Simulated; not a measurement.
# SrP2, r2SCAN: a self-consistent calculation at fixed positions

Program: an electronic-structure code (development build), plane waves with its own PAW datasets. The cell is a known structure type with other elements put in, then strained and with its atoms displaced. It was generated, and needn't be a real material.

## Input

Lengths are in Å, energies in eV and positions fractional. Keys for the starting density, mixing and convergence are left out.

```yaml
crystal:
  lattice:
    - [0.019303, 3.062484, 3.104273]
    - [3.073737, 0.016578, 3.106999]
    - [3.041662, 3.033134, 0.048653]
  atoms:
    - { symbol: Sr, position: [0.963697, 0.003401, 0.023753] }
    - { symbol: P, position: [0.224881, 0.29374, 0.265881] }
    - { symbol: P, position: [0.711039, 0.745075, 0.771877] }
kpoints:
  mp_grid: { grid: [5, 5, 5], shift: [0.5, 0.5, 0.0] }
magnetization:
  spin_polarized: false
scf:
  occupations: { method: fermi_dirac }
  lower_state_search: "off"
hamiltonian:
  pseudopotentials: { kind: paw }
  xc: r2scan
basis:
  ecutwfc: 500
```

## Result

- Free energy: -5071.0674 eV per cell, -1690.3558 eV per atom (its zero depends on the PAW datasets)
- Energy extrapolated to zero smearing: -5071.0405 eV per cell
- Valence electrons: 20
- k-points at the start of the run: 63
- Spin: not polarised

Electrons near each atom are the smooth valence density's integral over a sphere (radii in Å: Sr 1.40, P 1.39). The spheres may overlap, only waves up to 11 Å⁻¹ are summed, and the values aren't ionic charges.

| Atom | Electrons |
|---|---|
| Sr 1 | 8.63 |
| P 2 | 4.45 |
| P 3 | 4.44 |

Long-wave Fourier components of the smooth valence density, as its integral over the cell times exp(-iG·r), in electrons:

| h k l | d, Å | Re | Im |
|---|---|---|---|
| 1 1 1 | 3.561 | 6.44 | 0.29 |
| 0 1 0 | 3.536 | 4.86 | -0.02 |
| 1 0 0 | 3.532 | 5.22 | 1.22 |
| 0 0 1 | 3.487 | 5.51 | -0.83 |
| 1 1 0 | 3.081 | 1.08 | 0.71 |
| 0 1 1 | 3.048 | 1.20 | 0.05 |
| 1 0 1 | 3.039 | 1.14 | 0.07 |
| 1 2 1 | 2.185 | 3.87 | -0.09 |
| 2 1 1 | 2.180 | 3.78 | 0.96 |
| 1 -1 0 | 2.157 | 3.61 | 1.00 |
| 1 0 -1 | 2.149 | 3.50 | 1.32 |
| 0 1 -1 | 2.147 | 3.68 | 0.33 |
| 1 1 2 | 2.147 | 3.71 | -0.41 |
| 2 2 1 | 1.869 | 1.75 | 0.49 |

This state isn't known to be the ground state.
